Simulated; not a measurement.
# KBrO3, a composed functional: a self-consistent calculation at fixed positions

Program: an electronic-structure code (development build), plane waves with its own PAW datasets. The cell is strained, with displaced atoms. It was generated, and needn't be a real material.

## Input

Lengths are in Å, energies in eV and positions fractional. Keys for the starting density, mixing and convergence are left out.

```yaml
crystal:
  lattice:
    - [4.464738, 0.070293, -0.055107]
    - [0.381568, 4.407623, -0.116358]
    - [0.261163, 0.17972, 4.377792]
  atoms:
    - { symbol: K, position: [0.966139, 0.001042, 0.968202] }
    - { symbol: Br, position: [0.50721, 0.507728, 0.513831] }
    - { symbol: O, position: [0.575385, 0.589858, 0.134511] }
    - { symbol: O, position: [0.128442, 0.604516, 0.604175] }
    - { symbol: O, position: [0.564523, 0.138988, 0.578274] }
kpoints:
  mp_grid: { grid: [4, 4, 4], shift: [0.5, 0.0, 0.0] }
magnetization:
  spin_polarized: false
scf:
  occupations: { method: fermi_dirac }
  lower_state_search: "off"
hamiltonian:
  pseudopotentials: { kind: paw }
  xc: { exchange: { rpw86: 0.3, slater: 0.7 }, correlation: lyp }
basis:
  ecutwfc: 420
```

## Result

- Free energy: -5866.9673 eV per cell, -1173.3935 eV per atom (its zero depends on the PAW datasets)
- Energy extrapolated to zero smearing: -5866.9673 eV per cell
- Valence electrons: 34
- k-points at the start of the run: 32
- Spin: not polarised

Electrons near each atom are the smooth valence density's integral over a sphere (radii in Å: K 1.40, Br 1.40, O 0.95). The spheres may overlap, only waves up to 11 Å⁻¹ are summed, and the values aren't ionic charges.

| Atom | Electrons |
|---|---|
| K 1 | 7.86 |
| Br 2 | 7.83 |
| O 3 | 5.62 |
| O 4 | 5.63 |
| O 5 | 5.70 |

Long-wave Fourier components of the smooth valence density, as the integral over the cell of the density times exp(-iG·r), in electrons:

| h k l | d, Å | Re | Im |
|---|---|---|---|
| 1 0 0 | 4.438 | -3.60 | 2.29 |
| 0 1 0 | 4.402 | -2.82 | 2.23 |
| 0 0 1 | 4.384 | -3.00 | 3.45 |
| 1 1 0 | 3.297 | 8.77 | 5.92 |
| 1 0 1 | 3.193 | 8.83 | 7.16 |
| 0 1 1 | 3.130 | 7.30 | 5.10 |
| 0 1 -1 | 3.083 | 3.55 | -0.54 |
| 1 0 -1 | 3.049 | 3.42 | -0.40 |
| 1 -1 0 | 2.978 | 3.33 | 0.15 |
| 1 1 1 | 2.694 | -1.90 | -9.08 |
| 1 1 -1 | 2.579 | 11.9 | -6.36 |
| 1 -1 1 | 2.487 | 11.4 | -3.58 |
| 1 -1 -1 | 2.440 | 10.1 | 7.83 |
| 2 0 0 | 2.219 | 8.44 | -7.39 |

This state isn't known to be the ground state.
